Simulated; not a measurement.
# P2Rh4, PBE: a self-consistent calculation at fixed positions

Program: an electronic-structure code (development build), plane waves with its own PAW datasets. The cell is strained, with displaced atoms. It was generated, and needn't be a real material.

## Input

Lengths are in Å, energies in eV and positions fractional. Keys for the starting density, mixing and convergence are left out.

```yaml
crystal:
  lattice:
    - [-2.794365, 5.54337, 2.78405]
    - [2.780997, -0.003158, 2.776999]
    - [2.778946, 2.76453, -0.001108]
  atoms:
    - { symbol: P, position: [0.005196, 0.01153, 0.98951] }
    - { symbol: P, position: [0.500181, 0.502954, 0.996159] }
    - { symbol: Rh, position: [0.1258, 0.378023, 0.255405] }
    - { symbol: Rh, position: [0.624279, 0.882205, 0.225173] }
    - { symbol: Rh, position: [0.360365, 0.113041, 0.773968] }
    - { symbol: Rh, position: [0.884258, 0.616719, 0.745916] }
kpoints:
  mp_grid: { grid: [3, 5, 6], shift: [0.5, 0.0, 0.0] }
magnetization:
  spin_polarized: false
scf:
  occupations: { method: fermi_dirac }
  lower_state_search: "off"
hamiltonian:
  pseudopotentials: { kind: paw }
  xc: pbe
basis:
  ecutwfc: 420
```

## Result

- Free energy: -27127.3278 eV per cell, -4521.2213 eV per atom (its zero depends on the PAW datasets)
- Energy extrapolated to zero smearing: -27127.2872 eV per cell
- Valence electrons: 78
- k-points at the start of the run: 46
- Spin: not polarised

Electrons near each atom are the smooth valence density's integral over a sphere (radii in Å: P 1.39, Rh 1.40). The spheres may overlap, only waves up to 11 Å⁻¹ are summed, and the values aren't ionic charges.

| Atom | Electrons |
|---|---|
| P 1 | 5.51 |
| P 2 | 5.29 |
| Rh 3 | 16.63 |
| Rh 4 | 16.51 |
| Rh 5 | 16.60 |
| Rh 6 | 16.55 |

Long-wave Fourier components of the smooth valence density, as the integral over the cell of the density times exp(-iG·r), in electrons:

| h k l | d, Å | Re | Im |
|---|---|---|---|
| 1 0 0 | 6.426 | 1.55 | -1.82 |
| 0 1 1 | 3.351 | 2.59 | 0.10 |
| 0 1 0 | 3.350 | 0.38 | -0.15 |
| 1 0 1 | 3.339 | -1.97 | 1.36 |
| 2 0 0 | 3.213 | 3.17 | -0.40 |
| 1 -1 0 | 3.207 | 2.15 | 0.17 |
| 0 0 1 | 3.204 | 6.71 | 0.19 |
| 1 1 1 | 3.203 | 3.68 | -0.16 |
| 1 -1 -1 | 2.783 | -36.8 | 0.22 |
| 1 1 0 | 2.779 | -36.9 | -1.17 |
| 2 0 1 | 2.769 | -36.8 | -0.60 |
| 1 0 -1 | 2.552 | -3.05 | -1.14 |
| 2 -1 0 | 2.550 | -1.54 | -2.06 |
| 2 1 1 | 2.545 | 0.32 | -2.24 |

This state isn't known to be the ground state.
